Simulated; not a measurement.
# S4Ga2Ag2, PBE0: a self-consistent calculation at fixed positions

Program: an electronic-structure code (development build), plane waves with its own PAW datasets. The cell is strained, with displaced atoms. It was generated, and needn't be a real material.

## Input

Lengths are in Å, energies in eV and positions fractional. Keys for the starting density, mixing and convergence are left out.

```yaml
crystal:
  lattice:
    - [4.01409, 3.996777, -0.050325]
    - [4.023653, -4.00636, -0.031673]
    - [3.91887, 0.006732, -4.851485]
  atoms:
    - { symbol: S, position: [0.014416, 0.65069, 0.772107] }
    - { symbol: S, position: [0.669239, 0.96182, 0.337701] }
    - { symbol: Ga, position: [0.61379, 0.405009, 0.000399] }
    - { symbol: Ga, position: [0.36547, 0.64143, 0.494937] }
    - { symbol: S, position: [0.554804, 0.246312, 0.688518] }
    - { symbol: S, position: [0.267891, 0.505884, 0.187015] }
    - { symbol: Ag, position: [0.101555, 0.917908, 0.991918] }
    - { symbol: Ag, position: [0.848917, 0.099638, 0.483393] }
kpoints:
  mp_grid: { grid: [2, 2, 2], shift: [0, 0, 0] }
magnetization:
  spin_polarized: false
scf:
  occupations: { method: gaussian, width: 0.0407 }
hamiltonian:
  pseudopotentials: { kind: paw }
  xc: pbe0
basis:
  ecutwfc: 420
```

## Result

The hybrid ran on the mesh above. Its free energy and density were then corrected to a 4×4×4 mesh, by adding the change that a PBE run showed between the two meshes.

- Free energy: -26363.3789 eV per cell, -3295.4224 eV per atom (its zero depends on the PAW datasets)
- Valence electrons: 88
- k-points at the start of the run: 8
- Spin: not polarised

Electrons near each atom are the smooth valence density's integral over a sphere (radii in Å: S 1.32, Ga 1.40, Ag 1.40). The spheres may overlap, only waves up to 11 Å⁻¹ are summed, and the values aren't ionic charges.

| Atom | Electrons |
|---|---|
| S 1 | 5.79 |
| S 2 | 6.10 |
| Ga 3 | 12.48 |
| Ga 4 | 12.66 |
| S 5 | 5.76 |
| S 6 | 5.59 |
| Ag 7 | 18.11 |
| Ag 8 | 18.88 |

Long-wave Fourier components of the smooth valence density, as the integral over the cell of the density times exp(-iG·r), in electrons:

| h k l | d, Å | Re | Im |
|---|---|---|---|
| 0 1 0 | 4.913 | 8.40 | 1.23 |
| 1 0 0 | 4.890 | 4.21 | 2.99 |
| 1 0 1 | 4.873 | 5.59 | -8.82 |
| 0 1 1 | 4.867 | -4.91 | 1.82 |
| 0 0 1 | 4.811 | -1.53 | -0.55 |
| 1 1 1 | 4.019 | 1.44 | -8.35 |
| 1 -1 0 | 4.002 | 2.37 | 2.46 |
| 1 1 0 | 3.100 | 41.2 | 10.9 |
| 1 -1 1 | 3.084 | 21.3 | -44.1 |
| 1 -1 -1 | 3.069 | -1.82 | -39.8 |
| 1 1 2 | 3.068 | 44.7 | -4.68 |
| 0 2 1 | 2.839 | 9.33 | 30.6 |
| 2 0 1 | 2.832 | 11.8 | -30.6 |
| 0 1 -1 | 2.806 | -3.16 | 3.58 |

This state isn't known to be the ground state.
